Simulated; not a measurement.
# Pb8F16, a composed functional: a self-consistent calculation at fixed positions

Program: an electronic-structure code (development build), plane waves with its own PAW datasets. The cell is a crystal's, with a point defect. It was generated, and needn't be a real material.

## Input

Lengths are in Å, energies in eV and positions fractional. Keys for the starting density, mixing and convergence are left out.

```yaml
crystal:
  lattice:
    - [2.903222, -2.849126, 5.739951]
    - [0.052991, -5.79908, -5.81686]
    - [5.772848, 5.718945, 0.027144]
  atoms:
    - { symbol: Pb, position: [0.00134, 0.014054, 0.999654] }
    - { symbol: Pb, position: [0.014037, 0.994671, 0.501041] }
    - { symbol: Pb, position: [0.491048, 0.012828, 0.745157] }
    - { symbol: F, position: [0.500606, 0.011868, 0.269858] }
    - { symbol: Pb, position: [0.028615, 0.487099, 0.991543] }
    - { symbol: Pb, position: [0.991294, 0.496673, 0.488547] }
    - { symbol: Pb, position: [0.486945, 0.504251, 0.739137] }
    - { symbol: Pb, position: [0.478921, 0.502455, 0.251289] }
    - { symbol: F, position: [0.133404, 0.898759, 0.202324] }
    - { symbol: F, position: [0.117495, 0.870458, 0.668569] }
    - { symbol: F, position: [0.646869, 0.883252, 0.926592] }
    - { symbol: F, position: [0.608796, 0.859535, 0.419763] }
    - { symbol: F, position: [0.131075, 0.374378, 0.187855] }
    - { symbol: F, position: [0.122259, 0.378977, 0.687803] }
    - { symbol: Pb, position: [0.627799, 0.378499, 0.924526] }
    - { symbol: F, position: [0.633374, 0.367809, 0.434673] }
    - { symbol: F, position: [0.408123, 0.649666, 0.569364] }
    - { symbol: F, position: [0.397754, 0.629998, 0.065434] }
    - { symbol: F, position: [0.870281, 0.628696, 0.320458] }
    - { symbol: F, position: [0.872377, 0.61617, 0.80264] }
    - { symbol: F, position: [0.394799, 0.139608, 0.559597] }
    - { symbol: F, position: [0.390491, 0.120589, 0.060196] }
    - { symbol: F, position: [0.859645, 0.124013, 0.308092] }
    - { symbol: F, position: [0.870692, 0.129996, 0.81059] }
kpoints:
  mp_grid: { grid: [3, 3, 3], shift: [0.5, 0.0, 0.0] }
magnetization:
  spin_polarized: false
scf:
  occupations: { method: fermi_dirac }
  lower_state_search: "off"
hamiltonian:
  pseudopotentials: { kind: paw }
  xc: { exchange: rpbe, correlation: pbe }
total_charge: -1
basis:
  ecutwfc: 420
```

## Result

- Free energy: -108326.3925 eV per cell, -4513.5997 eV per atom (its zero depends on the PAW datasets)
- Energy extrapolated to zero smearing: -108326.2316 eV per cell
- Valence electrons: 225
- k-points at the start of the run: 14
- Spin: not polarised

Electrons near each atom are the smooth valence density's integral over a sphere (radii in Å: Pb 1.40, F 0.96). The spheres may overlap, only waves up to 11 Å⁻¹ are summed, and the values aren't ionic charges.

| Atom | Electrons |
|---|---|
| Pb 1 | 11.83 |
| Pb 2 | 11.85 |
| Pb 3 | 12.00 |
| F 4 | 6.50 |
| Pb 5 | 11.97 |
| Pb 6 | 11.85 |
| Pb 7 | 11.98 |
| Pb 8 | 11.97 |
| F 9 | 6.66 |
| F 10 | 6.73 |
| F 11 | 6.68 |
| F 12 | 6.66 |
| F 13 | 6.75 |
| F 14 | 6.72 |
| Pb 15 | 12.51 |
| F 16 | 6.67 |
| F 17 | 6.70 |
| F 18 | 6.68 |
| F 19 | 6.71 |
| F 20 | 6.70 |
| F 21 | 6.68 |
| F 22 | 6.66 |
| F 23 | 6.66 |
| F 24 | 6.73 |

Long-wave Fourier components of the smooth valence density, as its integral over the cell times exp(-iG·r), in electrons:

| h k l | d, Å | Re | Im |
|---|---|---|---|
| 0 0 1 | 6.973 | 0.81 | 7.21 |
| 0 1 -1 | 6.949 | -5.77 | -8.63 |
| 0 1 0 | 6.747 | -7.99 | -6.66 |
| 1 0 0 | 6.649 | -1.78 | 2.15 |
| 1 -1 0 | 5.771 | 4.61 | -1.99 |
| 1 -1 1 | 5.298 | 5.45 | -0.83 |
| 1 0 -1 | 5.246 | 1.47 | 6.41 |
| 1 0 1 | 4.470 | -3.52 | -2.85 |
| 1 1 -1 | 4.427 | 3.63 | 4.05 |
| 1 1 0 | 4.112 | 6.44 | -1.19 |
| 0 1 -2 | 4.063 | -0.17 | 0.73 |
| 0 1 1 | 3.942 | -0.74 | -5.44 |
| 0 2 -1 | 3.929 | 4.52 | -0.79 |
| 1 -2 1 | 3.918 | -0.30 | 0.67 |

This state isn't known to be the ground state.
